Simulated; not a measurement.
# Ca2S2O8, a composed functional: a self-consistent calculation at fixed positions

Program: an electronic-structure code (development build), plane waves with its own PAW datasets. The cell is strained, with displaced atoms. It was generated, and needn't be a real material.

## Input

Lengths are in Å, energies in eV and positions fractional. Keys for the starting density, mixing and convergence are left out.

```yaml
crystal:
  lattice:
    - [-3.374318, -0.092996, 3.080678]
    - [-0.141688, -6.997489, 0.049852]
    - [3.441686, 0.04855, 3.156165]
  atoms:
    - { symbol: Ca, position: [0.347421, 0.748848, 0.348812] }
    - { symbol: Ca, position: [0.654264, 0.255926, 0.652673] }
    - { symbol: S, position: [0.15397, 0.249958, 0.167465] }
    - { symbol: S, position: [0.844193, 0.755762, 0.842348] }
    - { symbol: O, position: [0.835822, 0.252496, 0.176253] }
    - { symbol: O, position: [0.179252, 0.252224, 0.827652] }
    - { symbol: O, position: [0.823837, 0.754482, 0.155489] }
    - { symbol: O, position: [0.163618, 0.748552, 0.817341] }
    - { symbol: O, position: [0.301053, 0.408222, 0.300175] }
    - { symbol: O, position: [0.297702, 0.081016, 0.306885] }
    - { symbol: O, position: [0.704673, 0.580705, 0.693223] }
    - { symbol: O, position: [0.691768, 0.920354, 0.699979] }
kpoints:
  mp_grid: { grid: [4, 3, 4], shift: [0.0, 0.0, 0.5] }
magnetization:
  spin_polarized: false
scf:
  occupations: { method: fermi_dirac, width: 0.0793 }
  lower_state_search: "off"
hamiltonian:
  pseudopotentials: { kind: paw }
  xc: { exchange: pbe, correlation: pbe }
basis:
  ecutwfc: 420
```

## Result

- Free energy: -9983.0734 eV per cell, -831.9228 eV per atom (its zero depends on the PAW datasets)
- Energy extrapolated to zero smearing: -9983.0734 eV per cell
- Valence electrons: 80
- k-points at the start of the run: 24
- Spin: not polarised

Electrons near each atom are the smooth valence density's integral over a sphere (radii in Å: Ca 1.40, S 1.32, O 0.95). The spheres may overlap, only waves up to 11 Å⁻¹ are summed, and the values aren't ionic charges.

| Atom | Electrons |
|---|---|
| Ca 1 | 8.47 |
| Ca 2 | 8.52 |
| S 3 | 10.15 |
| S 4 | 10.09 |
| O 5 | 5.99 |
| O 6 | 5.82 |
| O 7 | 5.97 |
| O 8 | 5.97 |
| O 9 | 6.05 |
| O 10 | 5.99 |
| O 11 | 5.91 |
| O 12 | 5.99 |

Long-wave Fourier components of the smooth valence density, as the integral over the cell of the density times exp(-iG·r), in electrons:

| h k l | d, Å | Re | Im |
|---|---|---|---|
| 0 1 0 | 6.992 | -0.05 | -0.42 |
| 0 0 1 | 4.651 | -1.51 | 0.40 |
| 1 0 0 | 4.549 | -0.61 | -0.05 |
| 0 1 -1 | 3.903 | 4.74 | 0.77 |
| 1 1 0 | 3.882 | -4.48 | -0.19 |
| 0 1 1 | 3.842 | -4.33 | 0.20 |
| 1 -1 0 | 3.748 | 4.11 | -0.28 |
| 0 2 0 | 3.496 | -27.9 | 1.32 |
| 1 0 -1 | 3.405 | 26.4 | 0.74 |
| 1 0 1 | 3.118 | -2.10 | 0.56 |
| 1 1 -1 | 3.112 | 0.26 | 0.93 |
| 1 -1 -1 | 3.013 | -0.20 | 0.84 |
| 1 1 1 | 2.863 | -10.2 | 0.70 |
| 1 -1 1 | 2.832 | 10.1 | -0.16 |

This state isn't known to be the ground state.
